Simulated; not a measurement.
# Ca4As12, PBE: a self-consistent calculation at fixed positions

Program: an electronic-structure code (development build), plane waves with its own PAW datasets. The cell is a slab in vacuum. It was generated, and needn't be a real material.

## Input

Lengths are in Å, energies in eV and positions fractional. Keys for the starting density, mixing and convergence are left out.

```yaml
crystal:
  lattice:
    - [5.627714, 0.0, 0.0]
    - [0.000395, 7.015844, 0.0]
    - [0.0, 0.0, 24.21813168]
  atoms:
    - { symbol: Ca, position: [0.432721, 0.795295, 0.35204059] }
    - { symbol: Ca, position: [0.72248, 0.312187, 0.52771161] }
    - { symbol: Ca, position: [0.873381, 0.719667, 0.46692116] }
    - { symbol: Ca, position: [0.176659, 0.214575, 0.6490233] }
    - { symbol: As, position: [0.343971, 0.258083, 0.41364848] }
    - { symbol: As, position: [0.676748, 0.760506, 0.58869087] }
    - { symbol: As, position: [0.979273, 0.287094, 0.41164051] }
    - { symbol: As, position: [0.247945, 0.740471, 0.5907504] }
    - { symbol: As, position: [0.848507, 0.941378, 0.35869011] }
    - { symbol: As, position: [0.229086, 0.489987, 0.53396605] }
    - { symbol: As, position: [0.447955, 0.526099, 0.45910463] }
    - { symbol: As, position: [0.715408, 0.031362, 0.63772846] }
    - { symbol: As, position: [0.456027, 0.004473, 0.47163247] }
    - { symbol: As, position: [0.755734, 0.479719, 0.64270895] }
    - { symbol: As, position: [0.85575, 0.497841, 0.3509767] }
    - { symbol: As, position: [0.16548, 0.022644, 0.52899237] }
kpoints:
  mp_grid: { grid: [3, 3, 1], shift: [0.0, 0.0, 0.0] }
magnetization:
  spin_polarized: false
scf:
  occupations: { method: fermi_dirac }
  lower_state_search: "off"
hamiltonian:
  pseudopotentials: { kind: paw }
  xc: pbe
efield:
  axis: 3
  dipole_correction: true
  amplitude: -0.245
basis:
  ecutwfc: 420
```

## Result

- Free energy: -65541.5870 eV per cell, -4096.3492 eV per atom (its zero depends on the PAW datasets)
- Energy extrapolated to zero smearing: -65541.4680 eV per cell
- Valence electrons: 220
- k-points at the start of the run: 5
- Spin: not polarised

Electrons near each atom are the smooth valence density's integral over a sphere (radii in Å: Ca 1.40, As 1.40). The spheres may overlap, only waves up to 11 Å⁻¹ are summed, and the values aren't ionic charges.

| Atom | Electrons |
|---|---|
| Ca 1 | 8.45 |
| Ca 2 | 8.55 |
| Ca 3 | 8.52 |
| Ca 4 | 8.35 |
| As 5 | 14.66 |
| As 6 | 14.29 |
| As 7 | 14.57 |
| As 8 | 14.22 |
| As 9 | 13.90 |
| As 10 | 14.49 |
| As 11 | 14.54 |
| As 12 | 14.09 |
| As 13 | 14.40 |
| As 14 | 13.94 |
| As 15 | 14.05 |
| As 16 | 14.30 |

Long-wave Fourier components of the smooth valence density, as its integral over the cell times exp(-iG·r), in electrons:

| h k l | d, Å | Re | Im |
|---|---|---|---|
| 0 0 1 | 24.218 | -177 | -0.96 |
| 0 0 2 | 12.109 | 78.3 | 0.79 |
| 0 0 3 | 8.073 | 12.4 | 0.03 |
| 0 1 0 | 7.016 | -5.42 | 0.07 |
| 0 1 1 | 6.739 | 0.54 | 2.99 |
| 0 1 -1 | 6.739 | 9.23 | -2.31 |
| 0 1 2 | 6.071 | 11.9 | -5.36 |
| 0 1 -2 | 6.071 | -19.2 | 2.68 |
| 0 0 4 | 6.054 | -46.8 | 0.27 |
| 1 0 0 | 5.628 | -2.61 | 8.25 |
| 1 0 1 | 5.482 | 4.91 | -2.79 |
| 1 0 -1 | 5.482 | 7.48 | 9.70 |
| 0 1 3 | 5.295 | -28.0 | 6.20 |
| 0 1 -3 | 5.295 | 32.9 | -1.37 |

This state isn't known to be the ground state.
